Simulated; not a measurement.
# Rh6Hf6, r2SCAN: a self-consistent calculation at fixed positions

Program: an electronic-structure code (development build), plane waves with its own PAW datasets. The cell is a slab in vacuum. It was generated, and needn't be a real material.

## Input

Lengths are in Å, energies in eV and positions fractional. Keys for the starting density, mixing and convergence are left out.

```yaml
crystal:
  lattice:
    - [3.163892, 0.0, 0.0]
    - [0.057328, 3.164723, 0.0]
    - [0.0, 0.0, 29.76859]
  atoms:
    - { symbol: Rh, position: [0.515861, 0.451991, 0.032586] }
    - { symbol: Rh, position: [0.529705, 0.464513, 0.128271] }
    - { symbol: Rh, position: [0.516621, 0.503185, 0.242126] }
    - { symbol: Rh, position: [0.402246, 0.55592, 0.34405] }
    - { symbol: Rh, position: [0.490031, 0.532481, 0.454124] }
    - { symbol: Rh, position: [0.458537, 0.559742, 0.571499] }
    - { symbol: Hf, position: [0.032277, 0.046805, 0.084806] }
    - { symbol: Hf, position: [0.992957, 0.962528, 0.195992] }
    - { symbol: Hf, position: [0.983536, 0.037994, 0.294382] }
    - { symbol: Hf, position: [0.948329, 0.973519, 0.404562] }
    - { symbol: Hf, position: [0.91158, 0.973647, 0.506918] }
    - { symbol: Hf, position: [0.964457, 0.095234, 0.618478] }
kpoints:
  mp_grid: { grid: [6, 6, 1], shift: [0.5, 0.5, 0.0] }
magnetization:
  spin_polarized: false
scf:
  occupations: { method: fermi_dirac }
  lower_state_search: "off"
hamiltonian:
  pseudopotentials: { kind: paw }
  xc: r2scan
basis:
  ecutwfc: 500
```

## Result

- Free energy: -132894.5554 eV per cell, -11074.5463 eV per atom (its zero depends on the PAW datasets)
- Energy extrapolated to zero smearing: -132894.3700 eV per cell
- Valence electrons: 258
- k-points at the start of the run: 18
- Spin: not polarised

Electrons near each atom are the smooth valence density's integral over a sphere (radii in Å: Rh 1.40, Hf 1.40). The spheres may overlap, only waves up to 11 Å⁻¹ are summed, and the values aren't ionic charges.

| Atom | Electrons |
|---|---|
| Rh 1 | 16.27 |
| Rh 2 | 16.68 |
| Rh 3 | 16.82 |
| Rh 4 | 16.62 |
| Rh 5 | 16.77 |
| Rh 6 | 16.59 |
| Hf 7 | 24.49 |
| Hf 8 | 24.26 |
| Hf 9 | 24.40 |
| Hf 10 | 24.27 |
| Hf 11 | 24.17 |
| Hf 12 | 24.09 |

Long-wave Fourier components of the smooth valence density, as its integral over the cell times exp(-iG·r), in electrons:

| h k l | d, Å | Re | Im |
|---|---|---|---|
| 0 0 1 | 29.769 | -54.2 | -102 |
| 0 0 2 | 14.884 | 23.6 | -42.1 |
| 0 0 3 | 9.923 | -6.68 | -0.39 |
| 0 0 4 | 7.442 | -12.7 | -29.4 |
| 0 0 5 | 5.954 | 5.92 | -26.9 |
| 0 0 6 | 4.961 | -23.0 | 8.19 |
| 0 0 7 | 4.253 | -16.0 | -17.4 |
| 0 0 8 | 3.721 | 3.66 | 8.12 |
| 0 0 9 | 3.308 | -18.7 | 27.5 |
| 0 1 0 | 3.165 | 37.7 | -4.69 |
| 1 0 0 | 3.163 | 38.7 | 12.5 |
| 0 1 1 | 3.147 | -14.7 | -25.7 |
| 0 1 -1 | 3.147 | -25.4 | -0.31 |
| 1 0 1 | 3.146 | -19.9 | -23.9 |

This state isn't known to be the ground state.
